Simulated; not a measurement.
# Ru4Gd2, PBE: a self-consistent calculation at fixed positions

Program: an electronic-structure code (development build), plane waves with its own PAW datasets. The cell is a known structure type with other elements put in, then strained and with its atoms displaced. It was generated, and needn't be a real material.

## Input

Lengths are in Å, energies in eV and positions fractional. Keys for the starting density, mixing and convergence are left out.

```yaml
crystal:
  lattice:
    - [0.043039, 3.740053, 3.712464]
    - [3.843825, 0.00298, 3.752523]
    - [3.814657, 3.750944, 0.032147]
  atoms:
    - { symbol: Ru, position: [0.63828, 0.654984, 0.603704] }
    - { symbol: Ru, position: [0.133272, 0.608362, 0.646968] }
    - { symbol: Ru, position: [0.613994, 0.63075, 0.158198] }
    - { symbol: Ru, position: [0.577393, 0.122946, 0.662548] }
    - { symbol: Gd, position: [0.984909, 0.015024, 0.988556] }
    - { symbol: Gd, position: [0.270263, 0.280181, 0.247203] }
kpoints:
  mp_grid: { grid: [4, 4, 4], shift: [0.5, 0.5, 0.0] }
magnetization:
  spin_polarized: false
scf:
  occupations: { method: fermi_dirac }
  lower_state_search: "off"
hamiltonian:
  pseudopotentials: { kind: paw }
  xc: pbe
basis:
  ecutwfc: 420
```

## Result

- Free energy: -42166.2714 eV per cell, -7027.7119 eV per atom (its zero depends on the PAW datasets)
- Energy extrapolated to zero smearing: -42165.5128 eV per cell
- Valence electrons: 100
- k-points at the start of the run: 32
- Spin: not polarised

Electrons near each atom are the smooth valence density's integral over a sphere (radii in Å: Ru 1.40, Gd 1.40). The spheres may overlap, only waves up to 11 Å⁻¹ are summed, and the values aren't ionic charges.

| Atom | Electrons |
|---|---|
| Ru 1 | 15.31 |
| Ru 2 | 15.30 |
| Ru 3 | 15.29 |
| Ru 4 | 15.32 |
| Gd 5 | 16.03 |
| Gd 6 | 16.04 |

Long-wave Fourier components of the smooth valence density, as its integral over the cell times exp(-iG·r), in electrons:

| h k l | d, Å | Re | Im |
|---|---|---|---|
| 1 1 1 | 4.366 | -0.37 | -3.16 |
| 0 1 0 | 4.362 | -5.30 | 3.95 |
| 0 0 1 | 4.317 | -3.33 | 5.05 |
| 1 0 0 | 4.300 | -8.28 | 2.06 |
| 0 1 1 | 3.807 | 4.54 | 1.26 |
| 1 0 1 | 3.744 | 4.98 | 3.14 |
| 1 1 0 | 3.716 | -6.19 | 3.72 |
| 1 2 1 | 2.685 | 18.0 | -4.30 |
| 1 1 2 | 2.674 | 18.6 | -1.23 |
| 1 -1 0 | 2.664 | 18.9 | 3.09 |
| 0 1 -1 | 2.640 | 17.9 | -7.68 |
| 2 1 1 | 2.635 | 17.2 | 2.93 |
| 1 0 -1 | 2.634 | 17.4 | -1.71 |
| 1 2 2 | 2.301 | 10.7 | -19.5 |

This state isn't known to be the ground state.
